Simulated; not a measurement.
# Ag2Al2S4, a composed functional: a self-consistent calculation at fixed positions

Program: an electronic-structure code (development build), plane waves with its own PAW datasets. The cell is a known structure type with other elements put in, at an estimated volume, with no exact symmetry. It was generated, and needn't be a real material.

## Input

Lengths are in Å, energies in eV and positions fractional. Keys for the starting density, mixing and convergence are left out.

```yaml
crystal:
  lattice:
    - [0.01725466, 5.61156175, 7.106e-05]
    - [5.61395752, 0.01725466, 0.07655416]
    - [2.74664684, 2.81434475, -4.95594157]
  atoms:
    - { symbol: Ag, position: [0.99608, 0.018485, 0.992851] }
    - { symbol: Ag, position: [0.743712, 0.263922, 0.50175] }
    - { symbol: Al, position: [0.497496, 0.483805, 0.000844] }
    - { symbol: Al, position: [0.244546, 0.752406, 0.492041] }
    - { symbol: S, position: [0.379548, 0.408082, 0.755897] }
    - { symbol: S, position: [0.558383, 0.12903, 0.259255] }
    - { symbol: S, position: [0.897476, 0.820348, 0.724784] }
    - { symbol: S, position: [0.191917, 0.612756, 0.252768] }
kpoints:
  mp_grid: { grid: [4, 4, 4], shift: [0.0, 0.5, 0.0] }
magnetization:
  spin_polarized: false
scf:
  occupations: { method: fermi_dirac, width: 0.0331 }
  lower_state_search: "off"
hamiltonian:
  pseudopotentials: { kind: paw }
  xc: { exchange: { slater: 0.63, b88: 0.37 }, correlation: lyp }
basis:
  ecutwfc: 420
```

## Result

- Free energy: -19483.9030 eV per cell, -2435.4879 eV per atom (its zero depends on the PAW datasets)
- Energy extrapolated to zero smearing: -19483.9030 eV per cell
- Valence electrons: 68
- k-points at the start of the run: 32
- Spin: not polarised

Electrons near each atom are the smooth valence density's integral over a sphere (radii in Å: Ag 1.40, Al 1.40, S 1.32). The spheres may overlap, only waves up to 11 Å⁻¹ are summed, and the values aren't ionic charges.

| Atom | Electrons |
|---|---|
| Ag 1 | 18.04 |
| Ag 2 | 18.12 |
| Al 3 | 2.93 |
| Al 4 | 3.04 |
| S 5 | 5.61 |
| S 6 | 5.59 |
| S 7 | 5.57 |
| S 8 | 5.60 |

Long-wave Fourier components of the smooth valence density, as the integral over the cell of the density times exp(-iG·r), in electrons:

| h k l | d, Å | Re | Im |
|---|---|---|---|
| 0 0 1 | 4.993 | -0.89 | 0.76 |
| 0 1 0 | 4.951 | 10.9 | -15.3 |
| 1 0 1 | 4.892 | 12.2 | -11.1 |
| 1 0 0 | 4.892 | 11.7 | 11.9 |
| 0 1 1 | 4.836 | 13.7 | 11.0 |
| 1 1 1 | 3.981 | -0.05 | -0.17 |
| 1 -1 0 | 3.956 | 0.29 | -0.90 |
| 1 1 0 | 3.142 | 27.1 | 9.25 |
| 1 -1 1 | 3.130 | 27.7 | 14.6 |
| 1 1 2 | 3.083 | 27.0 | -11.1 |
| 1 -1 -1 | 3.072 | 25.5 | -6.74 |
| 0 1 -1 | 2.898 | 13.4 | 10.3 |
| 1 0 2 | 2.863 | 13.5 | 13.9 |
| 1 0 -1 | 2.863 | 13.4 | -14.0 |

This state isn't known to be the ground state.
